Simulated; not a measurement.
# Tl2Ca4ClBrO6, RPBE: a self-consistent calculation at fixed positions

Program: an electronic-structure code (development build), plane waves with its own PAW datasets. The cell is a crystal's, with a point defect. It was generated, and needn't be a real material.

## Input

Lengths are in Å, energies in eV and positions fractional. Keys for the starting density, mixing and convergence are left out.

```yaml
crystal:
  lattice:
    - [3.960716, -0.000143, -0.00149]
    - [-1.980482, 3.427339, 9.0e-06]
    - [-0.00715, -0.004076, 18.97823]
  atoms:
    - { symbol: Tl, position: [0.642763, 0.287143, 0.748524] }
    - { symbol: Tl, position: [0.301457, 0.622715, 0.247691] }
    - { symbol: Ca, position: [0.323294, 0.640066, 0.609944] }
    - { symbol: Ca, position: [0.665912, 0.31973, 0.109385] }
    - { symbol: Ca, position: [0.279442, 0.580346, 0.888526] }
    - { symbol: Ca, position: [0.628758, 0.387162, 0.399072] }
    - { symbol: Cl, position: [0.985561, 0.987367, 0.499175] }
    - { symbol: Br, position: [0.011782, 0.97948, 0.006992] }
    - { symbol: O, position: [0.701751, 0.29646, 0.632741] }
    - { symbol: O, position: [0.288453, 0.644286, 0.128425] }
    - { symbol: O, position: [0.701753, 0.377462, 0.868536] }
    - { symbol: O, position: [0.374662, 0.659963, 0.369502] }
    - { symbol: O, position: [0.392072, 0.694353, 0.761152] }
    - { symbol: O, position: [0.694113, 0.316219, 0.252424] }
kpoints:
  mp_grid: { grid: [5, 5, 1], shift: [0.0, 0.5, 0.5] }
magnetization:
  spin_polarized: false
scf:
  occupations: { method: fermi_dirac }
  lower_state_search: "off"
hamiltonian:
  pseudopotentials: { kind: paw }
  xc: rpbe
basis:
  ecutwfc: 420
```

## Result

- Free energy: -37501.6369 eV per cell, -2678.6884 eV per atom (its zero depends on the PAW datasets)
- Energy extrapolated to zero smearing: -37501.6358 eV per cell
- Valence electrons: 116
- k-points at the start of the run: 13
- Spin: not polarised

Electrons near each atom are the smooth valence density's integral over a sphere (radii in Å: Tl 1.40, Ca 1.40, Cl 1.28, Br 1.40, O 0.95). The spheres may overlap, only waves up to 11 Å⁻¹ are summed, and the values aren't ionic charges.

| Atom | Electrons |
|---|---|
| Tl 1 | 11.37 |
| Tl 2 | 11.30 |
| Ca 3 | 8.52 |
| Ca 4 | 8.58 |
| Ca 5 | 8.70 |
| Ca 6 | 8.85 |
| Cl 7 | 6.28 |
| Br 8 | 6.18 |
| O 9 | 5.64 |
| O 10 | 5.62 |
| O 11 | 5.64 |
| O 12 | 5.67 |
| O 13 | 5.63 |
| O 14 | 5.60 |

Long-wave Fourier components of the smooth valence density, as its integral over the cell times exp(-iG·r), in electrons:

| h k l | d, Å | Re | Im |
|---|---|---|---|
| 0 0 1 | 18.978 | 0.09 | 0.28 |
| 0 0 2 | 9.489 | -16.5 | -0.20 |
| 0 0 3 | 6.326 | -2.61 | -1.99 |
| 0 0 4 | 4.745 | -8.78 | -0.68 |
| 0 0 5 | 3.796 | 0.93 | -4.04 |
| 1 -1 0 | 3.429 | -23.9 | 3.26 |
| 1 0 0 | 3.429 | -24.2 | -0.21 |
| 0 1 0 | 3.427 | -31.0 | -3.23 |
| 1 0 -1 | 3.375 | 8.17 | -0.55 |
| 1 -1 -1 | 3.375 | -5.70 | 1.35 |
| 1 -1 1 | 3.375 | -1.02 | -2.91 |
| 1 0 1 | 3.374 | -2.20 | -3.22 |
| 0 1 -1 | 3.373 | -6.63 | -3.84 |
| 0 1 1 | 3.373 | 2.88 | 1.67 |

This state isn't known to be the ground state.
